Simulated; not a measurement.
# ThS, a composed functional: a self-consistent calculation at fixed positions

Program: an electronic-structure code (development build), plane waves with its own PAW datasets. The cell is a known structure type with other elements put in, at an estimated volume. It was generated, and needn't be a real material.

## Input

Lengths are in Å, energies in eV and positions fractional. Keys for the starting density, mixing and convergence are left out.

```yaml
crystal:
  lattice:
    - [0.0, 2.85302, 2.85302]
    - [2.85302, 0.0, 2.85302]
    - [2.85302, 2.85302, 0.0]
  atoms:
    - { symbol: Th, position: [0.0, 0.0, 0.0] }
    - { symbol: S, position: [0.5, 0.5, 0.5] }
kpoints:
  mp_grid: { grid: [3, 3, 3], shift: [0, 0, 0] }
magnetization:
  spin_polarized: false
scf:
  occupations: { method: fermi_dirac }
hamiltonian:
  pseudopotentials: { kind: paw }
  xc:
    exchange: hjs_pbesol
    correlation: pbesol
    exx: { coeff: 0.171, omega: 0.294 }
basis:
  ecutwfc: 420
```

## Result

The hybrid ran on the mesh above. Its free energy and density were then corrected to a 6×6×6 mesh, by adding the change that a PBEsol run showed between the two meshes.

- Free energy: -13981.1977 eV per cell, -6990.5988 eV per atom (its zero depends on the PAW datasets)
- Valence electrons: 18
- k-points at the start of the run: 4
- Spin: not polarised

Electrons near each atom are the smooth valence density's integral over a sphere (radii in Å: Th 1.40, S 1.32). The spheres may overlap, only waves up to 11 Å⁻¹ are summed, and the values aren't ionic charges.

| Atom | Electrons |
|---|---|
| Th 1 | 8.58 |
| S 2 | 5.58 |

Long-wave Fourier components of the smooth valence density, as its integral over the cell times exp(-iG·r), in electrons:

| h k l | d, Å | Re | Im |
|---|---|---|---|
| 0 0 1 | 3.294 | 1.49 | 0.00 |
| 0 1 0 | 3.294 | 1.49 | 0.00 |
| 1 0 0 | 3.294 | 1.49 | 0.00 |
| 1 1 1 | 3.294 | 1.49 | 0.00 |
| 0 1 1 | 2.853 | 5.75 | 0.00 |
| 1 0 1 | 2.853 | 5.75 | 0.00 |
| 1 1 0 | 2.853 | 5.75 | 0.00 |
| 0 1 -1 | 2.017 | 1.93 | 0.00 |
| 1 0 -1 | 2.017 | 1.93 | 0.00 |
| 1 1 2 | 2.017 | 1.93 | 0.00 |
| 1 2 1 | 2.017 | 1.93 | 0.00 |
| 1 -1 0 | 2.017 | 1.93 | 0.00 |
| 2 1 1 | 2.017 | 1.93 | 0.00 |
| 0 1 2 | 1.720 | 0.05 | 0.00 |

This state isn't known to be the ground state.
